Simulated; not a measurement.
# Na, HSE06: a self-consistent calculation at fixed positions

Program: an electronic-structure code (development build), plane waves with its own PAW datasets. The cell matches entry 8104233 of the Crystallography Open Database, at 1.002 times its volume per atom.

## Input

Lengths are in Å, energies in eV and positions fractional. Keys for the starting density, mixing and convergence are left out.

```yaml
crystal:
  lattice:
    - [-2.142195, 2.142195, 2.142195]
    - [2.142195, -2.142195, 2.142195]
    - [2.142195, 2.142195, -2.142195]
  atoms:
    - { symbol: Na, position: [0.0, 0.0, 0.0] }
kpoints:
  mp_grid: { grid: [4, 4, 4], shift: [0, 0, 0] }
magnetization:
  spin_polarized: false
scf:
  occupations: { method: fermi_dirac, width: 0.0355 }
hamiltonian:
  pseudopotentials: { kind: paw }
  xc: hse06
basis:
  ecutwfc: 420
```

## Result

The hybrid ran on the mesh above. Its free energy and density were then corrected to a 6×6×6 mesh, by adding the change that a PBE run showed between the two meshes.

- Free energy: -1486.5021 eV per cell, -1486.5021 eV per atom (its zero depends on the PAW datasets)
- Valence electrons: 9
- k-points at the start of the run: 8
- Spin: not polarised

Electrons near each atom are the smooth valence density's integral over a sphere (radii in Å: Na 1.40). The spheres may overlap, only waves up to 11 Å⁻¹ are summed, and the values aren't ionic charges.

| Atom | Electrons |
|---|---|
| Na 1 | 8.20 |

Long-wave Fourier components of the smooth valence density, as its integral over the cell times exp(-iG·r), in electrons:

| h k l | d, Å | Re | Im |
|---|---|---|---|
| 0 0 1 | 3.030 | 6.65 | 0.00 |
| 0 1 0 | 3.030 | 6.65 | 0.00 |
| 0 1 -1 | 3.030 | 6.65 | 0.00 |
| 1 0 0 | 3.030 | 6.65 | 0.00 |
| 1 0 -1 | 3.030 | 6.65 | 0.00 |
| 1 -1 0 | 3.030 | 6.65 | 0.00 |
| 1 1 -1 | 2.142 | 5.62 | 0.00 |
| 1 -1 1 | 2.142 | 5.62 | 0.00 |
| 1 -1 -1 | 2.142 | 5.62 | 0.00 |
| 0 1 1 | 1.749 | 4.77 | 0.00 |
| 0 1 -2 | 1.749 | 4.77 | 0.00 |
| 0 2 -1 | 1.749 | 4.77 | 0.00 |
| 1 0 1 | 1.749 | 4.77 | 0.00 |
| 1 0 -2 | 1.749 | 4.77 | 0.00 |

This state isn't known to be the ground state.
